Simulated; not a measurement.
# NaOCN, a composed functional: a self-consistent calculation at fixed positions

Program: an electronic-structure code (development build), plane waves with its own PAW datasets. The cell is strained, with displaced atoms. It was generated, and needn't be a real material.

## Input

Lengths are in Å, energies in eV and positions fractional. Keys for the starting density, mixing and convergence are left out.

```yaml
crystal:
  lattice:
    - [1.166516, -3.451319, -0.002094]
    - [0.014112, 1.937604, -3.090498]
    - [4.326916, 3.483481, -0.003146]
  atoms:
    - { symbol: Na, position: [0.502213, 0.503681, 0.499707] }
    - { symbol: O, position: [0.925985, 0.088596, 0.752943] }
    - { symbol: C, position: [0.009166, 0.021695, 0.983005] }
    - { symbol: "N", position: [0.089779, 0.919975, 0.218104] }
kpoints:
  mp_grid: { grid: [6, 6, 4], shift: [0.5, 0.0, 0.5] }
magnetization:
  spin_polarized: false
scf:
  occupations: { method: fermi_dirac, width: 0.0646 }
  lower_state_search: "off"
hamiltonian:
  pseudopotentials: { kind: paw }
  xc:
    exchange: { pbe: { weight: 1.0, kappa: 1.227, mu: 0.2667 } }
    correlation: { pbe: { weight: 1.0, beta: 0.0594 } }
basis:
  ecutwfc: 420
```

## Result

- Free energy: -2712.8698 eV per cell, -678.2174 eV per atom (its zero depends on the PAW datasets)
- Energy extrapolated to zero smearing: -2712.8698 eV per cell
- Valence electrons: 24
- k-points at the start of the run: 72
- Spin: not polarised

Electrons near each atom are the smooth valence density's integral over a sphere (radii in Å: Na 1.40, O 0.95, C 1.06, N 1.02). The spheres may overlap, only waves up to 11 Å⁻¹ are summed, and the values aren't ionic charges.

| Atom | Electrons |
|---|---|
| Na 1 | 8.26 |
| O 2 | 6.09 |
| C 3 | 5.70 |
| N 4 | 5.32 |

Long-wave Fourier components of the smooth valence density, as its integral over the cell times exp(-iG·r), in electrons:

| h k l | d, Å | Re | Im |
|---|---|---|---|
| 0 0 1 | 5.107 | -3.77 | 1.24 |
| 1 -1 -1 | 3.103 | 2.81 | -1.35 |
| 0 1 0 | 3.091 | 2.43 | -0.82 |
| 1 0 0 | 3.078 | 2.51 | 0.10 |
| 1 0 -1 | 2.930 | 13.0 | -1.87 |
| 0 1 1 | 2.918 | 13.2 | 0.89 |
| 1 -1 0 | 2.904 | 12.5 | 0.98 |
| 0 0 2 | 2.554 | 1.14 | -0.80 |
| 1 -1 -2 | 2.455 | 5.52 | -0.70 |
| 0 1 -1 | 2.436 | 4.84 | -1.10 |
| 1 0 1 | 2.416 | 5.00 | 0.80 |
| 1 0 -2 | 2.214 | -8.83 | 0.12 |
| 0 1 2 | 2.198 | -8.70 | 0.21 |
| 1 -1 1 | 2.183 | -9.05 | 0.42 |

This state isn't known to be the ground state.
